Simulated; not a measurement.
# Sn2Mn2Pd4, r2SCAN with spin-orbit coupling: a self-consistent calculation at fixed positions

Program: an electronic-structure code (development build), plane waves with its own PAW datasets. The cell matches entry 1539374 of the Crystallography Open Database, at 1.033 times its volume per atom.

## Input

Lengths are in Å, energies in eV and positions fractional. Keys for the starting density, mixing and convergence are left out.

```yaml
crystal:
  lattice:
    - [3.225601, 6.451202, 3.225601]
    - [3.225601, 0.0, 3.225601]
    - [-3.225601, 0.0, 3.225601]
  atoms:
    - { symbol: Sn, position: [0.0, 0.5, 0.5] }
    - { symbol: Sn, position: [0.5, 0.5, 0.0] }
    - { symbol: Mn, position: [0.0, 0.0, 0.0], spin: 4.5, spin_axis: [0.40825, 0.8165, 0.40825] }
    - { symbol: Mn, position: [0.5, 0.0, 0.5], spin: 4.5, spin_axis: [0.40825, 0.8165, 0.40825] }
    - { symbol: Pd, position: [0.25, 0.25, 0.0], spin: 1, spin_axis: [0.40825, 0.8165, 0.40825] }
    - { symbol: Pd, position: [0.75, 0.25, 0.5], spin: 1, spin_axis: [0.40825, 0.8165, 0.40825] }
    - { symbol: Pd, position: [0.25, 0.75, 0.5], spin: 1, spin_axis: [0.40825, 0.8165, 0.40825] }
    - { symbol: Pd, position: [0.75, 0.75, 0.0], spin: 1, spin_axis: [0.40825, 0.8165, 0.40825] }
kpoints:
  mp_grid: { grid: [3, 5, 4], shift: [0.5, 0.0, 0.5] }
magnetization:
  noncollinear: true
  spin_orbit: true
scf:
  occupations: { method: fermi_dirac }
hamiltonian:
  pseudopotentials: { kind: paw_fr }
  xc: r2scan
basis:
  ecutwfc: 500
```

## Result

- Free energy: -47780.7488 eV per cell, -5972.5936 eV per atom (its zero depends on the PAW datasets)
- Energy extrapolated to zero smearing: -47780.6996 eV per cell
- Valence electrons: 130
- k-points at the start of the run: 16
- Spin: spinor wavefunctions
- Total spin moment of the cell: about (3.6, 7.2, 3.6) μB

Electrons near each atom are the smooth valence density's integral over a sphere (radii in Å: Sn 1.40, Mn 1.40, Pd 1.40). The spheres may overlap, only waves up to 11 Å⁻¹ are summed, and the values aren't ionic charges. The spin moments are the program's own, under a smooth weight round each atom that overlaps its neighbours', so an atom can show some of a neighbour's spin and they needn't add up to the total.

| Atom | Electrons | Spin moment (x, y, z), μB |
|---|---|---|
| Sn 1 | 12.33 | -0.01, -0.03, -0.01 |
| Sn 2 | 12.33 | -0.01, -0.03, -0.01 |
| Mn 3 | 14.02 | 1.60, 3.21, 1.60 |
| Mn 4 | 14.02 | 1.60, 3.21, 1.60 |
| Pd 5 | 17.38 | 0.04, 0.07, 0.04 |
| Pd 6 | 17.38 | 0.04, 0.07, 0.04 |
| Pd 7 | 17.38 | 0.04, 0.07, 0.04 |
| Pd 8 | 17.38 | 0.04, 0.07, 0.04 |

Long-wave Fourier components of the smooth valence density, as its integral over the cell times exp(-iG·r), in electrons:

| h k l | d, Å | Re | Im |
|---|---|---|---|
| 0 1 0 | 3.725 | 3.96 | 0.00 |
| 1 0 -1 | 3.725 | 3.96 | 0.00 |
| 2 1 0 | 3.725 | 3.96 | 0.00 |
| 1 0 1 | 3.725 | 3.96 | 0.00 |
| 1 1 -1 | 3.226 | -10.6 | 0.00 |
| 1 1 1 | 3.226 | -10.6 | 0.00 |
| 2 0 0 | 3.226 | -10.6 | 0.00 |
| 0 0 2 | 2.281 | 64.6 | 0.00 |
| 1 -1 -1 | 2.281 | 64.7 | 0.00 |
| 2 2 0 | 2.281 | 64.7 | 0.00 |
| 3 1 -1 | 2.281 | 64.6 | 0.00 |
| 1 -1 1 | 2.281 | 64.7 | 0.00 |
| 3 1 1 | 2.281 | 64.6 | 0.00 |
| 0 1 -2 | 1.945 | 4.63 | 0.00 |

This state isn't known to be the ground state.
